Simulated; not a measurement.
# BaN2H6, r2SCAN: a self-consistent calculation at fixed positions

Program: an electronic-structure code (development build), plane waves with its own PAW datasets. The system is an isolated atom, molecule or cluster in a periodic box.

## Input

Lengths are in Å, energies in eV and positions fractional. Keys for the starting density, mixing and convergence are left out.

```yaml
crystal:
  lattice:
    - [16.076873, 0.0, 0.0]
    - [0.0, 16.076873, 0.0]
    - [0.0, 0.0, 16.076873]
  atoms:
    - { symbol: Ba, position: [0.5, 0.5, 0.5] }
    - { symbol: "N", position: [0.650058565, 0.5, 0.604100206] }
    - { symbol: H, position: [0.635086092, 0.5, 0.66575339] }
    - { symbol: H, position: [0.685694671, 0.448738813, 0.592802039] }
    - { symbol: H, position: [0.685694671, 0.551261187, 0.592802039] }
    - { symbol: "N", position: [0.349941435, 0.5, 0.604100206] }
    - { symbol: H, position: [0.364913908, 0.5, 0.66575339] }
    - { symbol: H, position: [0.314305329, 0.551261187, 0.592802039] }
    - { symbol: H, position: [0.314305329, 0.448738813, 0.592802039] }
kpoints:
  mp_grid: { grid: [1, 1, 1], shift: [0.0, 0.0, 0.0] }
magnetization:
  spin_polarized: false
scf:
  occupations: { method: gaussian, width: 0.0748 }
  lower_state_search: "off"
hamiltonian:
  pseudopotentials: { kind: paw }
  xc: r2scan
total_charge: -1
basis:
  ecutwfc: 500
```

## Result

- Free energy: -6831.8018 eV per cell, -759.0891 eV per atom (its zero depends on the PAW datasets)
- Energy extrapolated to zero smearing: -6831.7802 eV per cell
- Valence electrons: 27
- k-points at the start of the run: 1
- Spin: not polarised

Electrons near each atom are the smooth valence density's integral over a sphere (radii in Å: Ba 1.40, N 1.02, H 0.66). The spheres may overlap, only waves up to 11 Å⁻¹ are summed, and the values aren't ionic charges.

| Atom | Electrons |
|---|---|
| Ba 1 | 7.25 |
| N 2 | 5.47 |
| H 3 | 0.95 |
| H 4 | 0.95 |
| H 5 | 0.95 |
| N 6 | 5.47 |
| H 7 | 0.95 |
| H 8 | 0.95 |
| H 9 | 0.95 |

Long-wave Fourier components of the smooth valence density, as its integral over the cell times exp(-iG·r), in electrons:

| h k l | d, Å | Re | Im |
|---|---|---|---|
| 0 0 1 | 16.077 | -21.7 | 10.0 |
| 0 1 0 | 16.077 | -25.4 | 0.00 |
| 1 0 0 | 16.077 | -18.4 | 0.00 |
| 0 1 1 | 11.368 | 20.7 | -9.57 |
| 0 1 -1 | 11.368 | 20.7 | 9.57 |
| 1 0 1 | 11.368 | 15.6 | -5.23 |
| 1 0 -1 | 11.368 | 15.6 | 5.23 |
| 1 1 0 | 11.368 | 17.6 | 0.00 |
| 1 -1 0 | 11.368 | 17.6 | 0.00 |
| 1 1 1 | 9.282 | -14.9 | 5.15 |
| 1 1 -1 | 9.282 | -14.9 | -5.15 |
| 1 -1 1 | 9.282 | -14.9 | 5.15 |
| 1 -1 -1 | 9.282 | -14.9 | -5.15 |
| 0 0 2 | 8.038 | 11.0 | -13.8 |

This state isn't known to be the ground state.
